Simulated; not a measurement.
# O2CH3F, r2SCAN: a self-consistent calculation at fixed positions

Program: an electronic-structure code (development build), plane waves with its own PAW datasets. The system is an isolated atom, molecule or cluster in a periodic box.

## Input

Lengths are in Å, energies in eV and positions fractional. Keys for the starting density, mixing and convergence are left out.

```yaml
crystal:
  lattice:
    - [12.196161, 0.0, 0.0]
    - [0.0, 11.190147, 0.0]
    - [0.0, 0.0, 11.982969]
  atoms:
    - { symbol: O, position: [0.532812697, 0.580452978, 0.557023723] }
    - { symbol: C, position: [0.475366023, 0.477202842, 0.532374846] }
    - { symbol: O, position: [0.384940221, 0.505490141, 0.490859639] }
    - { symbol: H, position: [0.615059779, 0.551542691, 0.572199987] }
    - { symbol: H, position: [0.46694084, 0.421748261, 0.608211225] }
    - { symbol: H, position: [0.529157412, 0.419547022, 0.483580265] }
    - { symbol: F, position: [0.398615742, 0.547543398, 0.391788775] }
kpoints:
  mp_grid: { grid: [1, 1, 1], shift: [0.0, 0.0, 0.0] }
magnetization:
  spin_polarized: false
scf:
  occupations: { method: gaussian, width: 0.09 }
  lower_state_search: "off"
hamiltonian:
  pseudopotentials: { kind: paw }
  xc: r2scan
basis:
  ecutwfc: 500
```

## Result

- Free energy: -2239.9703 eV per cell, -319.9958 eV per atom (its zero depends on the PAW datasets)
- Energy extrapolated to zero smearing: -2239.9703 eV per cell
- Valence electrons: 26
- k-points at the start of the run: 1
- Spin: not polarised

Electrons near each atom are the smooth valence density's integral over a sphere (radii in Å: O 0.95, C 1.06, H 0.66, F 0.96). The spheres may overlap, only waves up to 11 Å⁻¹ are summed, and the values aren't ionic charges.

| Atom | Electrons |
|---|---|
| O 1 | 5.95 |
| C 2 | 5.61 |
| O 3 | 6.32 |
| H 4 | 0.83 |
| H 5 | 0.87 |
| H 6 | 0.91 |
| F 7 | 6.95 |

Long-wave Fourier components of the smooth valence density, as its integral over the cell times exp(-iG·r), in electrons:

| h k l | d, Å | Re | Im |
|---|---|---|---|
| 1 0 0 | 12.196 | -22.2 | -6.91 |
| 0 0 1 | 11.983 | -23.1 | -0.97 |
| 0 1 0 | 11.190 | -23.9 | 4.08 |
| 1 0 1 | 8.548 | 16.5 | 6.11 |
| 1 0 -1 | 8.548 | 22.8 | 5.74 |
| 1 1 0 | 8.245 | 20.7 | 3.26 |
| 1 -1 0 | 8.245 | 19.8 | 10.2 |
| 0 1 1 | 8.179 | 21.6 | -2.31 |
| 0 1 -1 | 8.179 | 20.7 | -4.58 |
| 1 1 1 | 6.793 | -15.6 | -4.33 |
| 1 1 -1 | 6.793 | -21.0 | -1.38 |
| 1 -1 1 | 6.793 | -14.6 | -8.07 |
| 1 -1 -1 | 6.793 | -20.9 | -9.45 |
| 2 0 0 | 6.098 | 12.8 | 9.79 |

This state isn't known to be the ground state.
